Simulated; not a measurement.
# Pb2Cd2, PBE: a self-consistent calculation at fixed positions

Program: an electronic-structure code (development build), plane waves with its own PAW datasets. The cell is a known structure type with other elements put in, at an estimated volume. It was generated, and needn't be a real material.

## Input

Lengths are in Å, energies in eV and positions fractional. Keys for the starting density, mixing and convergence are left out.

```yaml
crystal:
  lattice:
    - [4.30848, 0.0, 0.0]
    - [-2.15424, 3.731254, 0.0]
    - [0.0, 0.0, 6.005761]
  atoms:
    - { symbol: Pb, position: [0.3333, 0.6667, 0.25] }
    - { symbol: Pb, position: [0.6666, 0.3333, 0.75] }
    - { symbol: Cd, position: [0.0, 0.0, 0.0] }
    - { symbol: Cd, position: [0.0, 0.0, 0.5] }
kpoints:
  mp_grid: { grid: [5, 5, 3], shift: [0.0, 0.0, 0.0] }
magnetization:
  spin_polarized: false
scf:
  occupations: { method: methfessel_paxton, width: 0.0241 }
  lower_state_search: "off"
hamiltonian:
  pseudopotentials: { kind: paw }
  xc: pbe
basis:
  ecutwfc: 420
```

## Result

- Free energy: -40320.4008 eV per cell, -10080.1002 eV per atom (its zero depends on the PAW datasets)
- Energy extrapolated to zero smearing: -40320.4006 eV per cell
- Valence electrons: 68
- k-points at the start of the run: 18
- Spin: not polarised

Electrons near each atom are the smooth valence density's integral over a sphere (radii in Å: Pb 1.40, Cd 1.40). The spheres may overlap, only waves up to 11 Å⁻¹ are summed, and the values aren't ionic charges.

| Atom | Electrons |
|---|---|
| Pb 1 | 12.14 |
| Pb 2 | 12.14 |
| Cd 3 | 18.92 |
| Cd 4 | 18.92 |

Long-wave Fourier components of the smooth valence density, as its integral over the cell times exp(-iG·r), in electrons:

| h k l | d, Å | Re | Im |
|---|---|---|---|
| 0 1 0 | 3.731 | 21.4 | 0.00 |
| 1 0 0 | 3.731 | 21.4 | 0.00 |
| 1 -1 0 | 3.731 | 21.4 | 0.00 |
| 0 1 1 | 3.169 | 13.7 | 0.00 |
| 0 1 -1 | 3.169 | -13.7 | 0.00 |
| 1 0 1 | 3.169 | -13.7 | 0.00 |
| 1 0 -1 | 3.169 | 13.7 | 0.00 |
| 1 -1 1 | 3.169 | 13.7 | 0.00 |
| 1 -1 -1 | 3.169 | -13.7 | 0.00 |
| 0 0 2 | 3.003 | 12.0 | 0.00 |
| 0 1 2 | 2.339 | 27.3 | 0.00 |
| 0 1 -2 | 2.339 | 27.3 | 0.00 |
| 1 0 2 | 2.339 | 27.4 | 0.00 |
| 1 0 -2 | 2.339 | 27.4 | 0.00 |

This state isn't known to be the ground state.
